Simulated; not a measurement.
# Co2Sb2S2, a composed functional: a self-consistent calculation at fixed positions

Program: an electronic-structure code (development build), plane waves with its own PAW datasets. The cell is strained, with displaced atoms. It was generated, and needn't be a real material.

## Input

Lengths are in Å, energies in eV and positions fractional. Keys for the starting density, mixing and convergence are left out.

```yaml
crystal:
  lattice:
    - [4.833872, 0.017144, 0.031585]
    - [0.020588, 5.742545, -0.035056]
    - [0.023385, -0.021613, 3.591636]
  atoms:
    - { symbol: Co, position: [0.276552, 0.991384, 0.009565], spin: 3.0 }
    - { symbol: Co, position: [0.710769, 0.481887, 0.492182], spin: 3.0 }
    - { symbol: Sb, position: [0.040439, 0.360742, 0.971612] }
    - { symbol: Sb, position: [0.949732, 0.889871, 0.528907] }
    - { symbol: S, position: [0.457278, 0.640046, 0.021331] }
    - { symbol: S, position: [0.542085, 0.159966, 0.476628] }
kpoints:
  mp_grid: { grid: [2, 2, 3], shift: [0, 0, 0] }
magnetization:
  spin_polarized: true
scf:
  occupations: { method: fermi_dirac }
hamiltonian:
  pseudopotentials: { kind: paw }
  xc:
    exchange: pbe
    correlation: pbe
    exx: [{ coeff: 0.2, omega: 0.716 }, { coeff: 0.138 }]
basis:
  ecutwfc: 420
```

## Result

The hybrid ran on the mesh above. Its free energy and density were then corrected to a 4×3×5 mesh, by adding the change that a PBE run showed between the two meshes.

- Free energy: -25030.3779 eV per cell, -4171.7296 eV per atom (its zero depends on the PAW datasets)
- Valence electrons: 76
- k-points at the start of the run: 8
- Spin: collinear, with every site's spin moment under 0.01 μB

Electrons near each atom are the smooth valence density's integral over a sphere (radii in Å: Co 1.39, Sb 1.40, S 1.32). The spheres may overlap, only waves up to 11 Å⁻¹ are summed, and the values aren't ionic charges.

| Atom | Electrons |
|---|---|
| Co 1 | 17.27 |
| Co 2 | 17.39 |
| Sb 3 | 13.25 |
| Sb 4 | 13.24 |
| S 5 | 5.49 |
| S 6 | 5.65 |

Long-wave Fourier components of the smooth valence density, as its integral over the cell times exp(-iG·r), in electrons:

| h k l | d, Å | Re | Im |
|---|---|---|---|
| 0 1 0 | 5.742 | 1.21 | -2.89 |
| 1 0 0 | 4.833 | 8.21 | 0.43 |
| 1 1 0 | 3.711 | 2.29 | -22.8 |
| 1 -1 0 | 3.685 | 2.82 | -21.0 |
| 0 0 1 | 3.591 | 0.01 | 1.15 |
| 0 1 -1 | 3.062 | 9.77 | -6.12 |
| 0 1 1 | 3.028 | 9.99 | -5.91 |
| 1 0 1 | 2.901 | 0.90 | -26.5 |
| 0 2 0 | 2.871 | 23.0 | 16.4 |
| 1 0 -1 | 2.865 | 1.36 | -34.0 |
| 1 -1 1 | 2.595 | -14.1 | 13.8 |
| 1 1 1 | 2.583 | -14.9 | -15.0 |
| 1 1 -1 | 2.578 | -11.9 | -13.7 |
| 1 -1 -1 | 2.549 | -10.1 | 11.7 |

This state isn't known to be the ground state.
